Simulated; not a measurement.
# Al2Li2Si2, a composed functional: a self-consistent calculation at fixed positions

Program: an electronic-structure code (development build), plane waves with its own PAW datasets. The cell is a slab in vacuum. It was generated, and needn't be a real material.

## Input

Lengths are in Å, energies in eV and positions fractional. Keys for the starting density, mixing and convergence are left out.

```yaml
crystal:
  lattice:
    - [4.271728, 0.0, 0.0]
    - [2.06025, 3.735766, 0.0]
    - [0.0, 0.0, 22.17983289]
  atoms:
    - { symbol: Al, position: [0.086092, 0.075279, 0.38323102] }
    - { symbol: Al, position: [0.439714, 0.375595, 0.53807276] }
    - { symbol: Li, position: [0.76873, 0.722503, 0.46100466] }
    - { symbol: Li, position: [0.09639, 0.046306, 0.61676898] }
    - { symbol: Si, position: [0.419855, 0.40758, 0.41928409] }
    - { symbol: Si, position: [0.783943, 0.697742, 0.57618355] }
kpoints:
  mp_grid: { grid: [5, 5, 1], shift: [0.5, 0.0, 0.0] }
magnetization:
  spin_polarized: false
scf:
  occupations: { method: fermi_dirac }
  lower_state_search: "off"
hamiltonian:
  pseudopotentials: { kind: paw }
  xc:
    exchange: { pbe: { weight: 1.0, kappa: 1.171, mu: 0.1667 } }
    correlation: lyp
efield:
  axis: 3
  dipole_correction: true
basis:
  ecutwfc: 420
```

## Result

- Free energy: -2728.6375 eV per cell, -454.7729 eV per atom (its zero depends on the PAW datasets)
- Energy extrapolated to zero smearing: -2728.6232 eV per cell
- Valence electrons: 20
- k-points at the start of the run: 13
- Spin: not polarised

Electrons near each atom are the smooth valence density's integral over a sphere (radii in Å: Al 1.40, Li 1.40, Si 1.40). The spheres may overlap, only waves up to 11 Å⁻¹ are summed, and the values aren't ionic charges.

| Atom | Electrons |
|---|---|
| Al 1 | 1.88 |
| Al 2 | 2.00 |
| Li 3 | 2.83 |
| Li 4 | 2.59 |
| Si 5 | 3.30 |
| Si 6 | 3.28 |

Long-wave Fourier components of the smooth valence density, as its integral over the cell times exp(-iG·r), in electrons:

| h k l | d, Å | Re | Im |
|---|---|---|---|
| 0 0 1 | 22.180 | -17.0 | -0.09 |
| 0 0 2 | 11.090 | 9.54 | 0.02 |
| 0 0 3 | 7.393 | -1.45 | 0.06 |
| 0 0 4 | 5.545 | -3.99 | 0.23 |
| 0 0 5 | 4.436 | 5.57 | -0.97 |
| 1 0 0 | 3.741 | 0.54 | 1.07 |
| 0 1 0 | 3.736 | -0.51 | 1.14 |
| 0 0 6 | 3.697 | -4.21 | 1.78 |
| 1 0 1 | 3.688 | -0.39 | -0.04 |
| 1 0 -1 | 3.688 | 0.09 | -2.56 |
| 0 1 1 | 3.684 | 0.30 | -0.15 |
| 0 1 -1 | 3.684 | 1.37 | -2.38 |
| 1 1 0 | 3.676 | -0.98 | -0.15 |
| 1 1 1 | 3.627 | 2.39 | -0.29 |

This state isn't known to be the ground state.
